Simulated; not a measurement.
# SmN, PBE +U: a self-consistent calculation at fixed positions

Program: an electronic-structure code (development build), plane waves with its own PAW datasets. The cell is a known structure type with other elements put in, at an estimated volume. It was generated, and needn't be a real material.

## Input

Lengths are in Å, energies in eV and positions fractional. Keys for the starting density, mixing and convergence are left out.

```yaml
crystal:
  lattice:
    - [0.0, 2.45986182, 2.45986182]
    - [2.45986182, 0.0, 2.45986182]
    - [2.45986182, 2.45986182, 0.0]
  atoms:
    - { symbol: Sm, position: [0.0, 0.0, 0.0], spin: 5.0 }
    - { symbol: "N", position: [0.5, 0.5, 0.5] }
kpoints:
  mp_grid: { grid: [6, 6, 6], shift: [0.0, 0.0, 0.0] }
magnetization:
  spin_polarized: true
scf:
  occupations: { method: fermi_dirac }
hamiltonian:
  pseudopotentials: { kind: paw }
  xc: pbe
  hubbard:
    projectors: all-electron-ortho-atomic
    sites: [{ species: Sm, l: f, u_eff: 3.67 }]
basis:
  ecutwfc: 420
```

## Result

- Free energy: -8629.9985 eV per cell, -4314.9992 eV per atom (its zero depends on the PAW datasets)
- Energy extrapolated to zero smearing: -8629.9949 eV per cell
- Valence electrons: 21
- k-points at the start of the run: 112 (the crystal's symmetry wasn't imposed)
- Spin: collinear
- Total spin moment of the cell: about 5.0 μB

Electrons near each atom are the smooth valence density's integral over a sphere (radii in Å: Sm 1.40, N 1.02). The spheres may overlap, only waves up to 11 Å⁻¹ are summed, and the values aren't ionic charges. The spin moments are the program's own, from other spheres that don't overlap.

| Atom | Electrons | Spin moment, μB |
|---|---|---|
| Sm 1 | 13.83 | 4.93 |
| N 2 | 4.85 | -0.18 |

Eigenvalues of the Hubbard occupation matrices (spin up; spin down):

- Sm 1 4f: 0.05 0.05 0.99 1.00 1.00 1.00 1.00; 0.00 0.01 0.01 0.01 0.02 0.02 0.02

Long-wave Fourier components of the smooth valence density, as its integral over the cell times exp(-iG·r), in electrons:

| h k l | d, Å | Re | Im |
|---|---|---|---|
| 0 0 1 | 2.840 | 4.82 | 0.00 |
| 0 1 0 | 2.840 | 4.82 | 0.00 |
| 1 0 0 | 2.840 | 4.82 | 0.00 |
| 1 1 1 | 2.840 | 4.82 | 0.00 |
| 0 1 1 | 2.460 | 9.81 | 0.00 |
| 1 0 1 | 2.460 | 9.80 | 0.00 |
| 1 1 0 | 2.460 | 9.80 | 0.00 |
| 0 1 -1 | 1.739 | 5.28 | 0.00 |
| 1 0 -1 | 1.739 | 5.26 | 0.00 |
| 1 1 2 | 1.739 | 5.26 | 0.00 |
| 1 2 1 | 1.739 | 5.26 | 0.00 |
| 1 -1 0 | 1.739 | 5.26 | 0.00 |
| 2 1 1 | 1.739 | 5.28 | 0.00 |
| 0 1 2 | 1.483 | 1.53 | 0.00 |

This state isn't known to be the ground state. An open f shell has many self-consistent states, and a run often ends in a higher one.
